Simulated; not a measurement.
# PdCsCl3, PBE: a self-consistent calculation at fixed positions

Program: an electronic-structure code (development build), plane waves with its own PAW datasets. The cell is a known structure type with other elements put in, at an estimated volume. It was generated, and needn't be a real material.

## Input

Lengths are in Å, energies in eV and positions fractional. Keys for the starting density, mixing and convergence are left out.

```yaml
crystal:
  lattice:
    - [5.27388599, 0.0, 0.0]
    - [0.0, 5.27388599, 0.0]
    - [0.0, 0.0, 5.27388599]
  atoms:
    - { symbol: Pd, position: [0.5, 0.5, 0.5] }
    - { symbol: Cs, position: [0.0, 0.0, 0.0] }
    - { symbol: Cl, position: [0.0, 0.5, 0.5] }
    - { symbol: Cl, position: [0.5, 0.0, 0.5] }
    - { symbol: Cl, position: [0.5, 0.5, 0.0] }
kpoints:
  mp_grid: { grid: [4, 4, 4], shift: [0.5, 0.5, 0.5] }
magnetization:
  spin_polarized: false
scf:
  occupations: { method: fermi_dirac }
  lower_state_search: "off"
hamiltonian:
  pseudopotentials: { kind: paw }
  xc: pbe
basis:
  ecutwfc: 420
```

## Result

- Free energy: -15887.4245 eV per cell, -3177.4849 eV per atom (its zero depends on the PAW datasets)
- Energy extrapolated to zero smearing: -15887.4015 eV per cell
- Valence electrons: 48
- k-points at the start of the run: 4
- Spin: not polarised

Electrons near each atom are the smooth valence density's integral over a sphere (radii in Å: Pd 1.40, Cs 1.40, Cl 1.28). The spheres may overlap, only waves up to 11 Å⁻¹ are summed, and the values aren't ionic charges.

| Atom | Electrons |
|---|---|
| Pd 1 | 16.85 |
| Cs 2 | 6.68 |
| Cl 3 | 6.14 |
| Cl 4 | 6.14 |
| Cl 5 | 6.14 |

Long-wave Fourier components of the smooth valence density, as its integral over the cell times exp(-iG·r), in electrons:

| h k l | d, Å | Re | Im |
|---|---|---|---|
| 0 0 1 | 5.274 | -14.9 | 0.00 |
| 0 1 0 | 5.274 | -14.9 | 0.00 |
| 1 0 0 | 5.274 | -14.9 | 0.00 |
| 0 1 1 | 3.729 | 13.0 | 0.00 |
| 0 1 -1 | 3.729 | 13.0 | 0.00 |
| 1 0 1 | 3.729 | 13.0 | 0.00 |
| 1 0 -1 | 3.729 | 13.0 | 0.00 |
| 1 1 0 | 3.729 | 13.0 | 0.00 |
| 1 -1 0 | 3.729 | 13.0 | 0.00 |
| 1 1 1 | 3.045 | 2.09 | 0.00 |
| 1 1 -1 | 3.045 | 2.09 | 0.00 |
| 1 -1 1 | 3.045 | 2.09 | 0.00 |
| 1 -1 -1 | 3.045 | 2.09 | 0.00 |
| 0 0 2 | 2.637 | 21.0 | 0.00 |

This state isn't known to be the ground state.
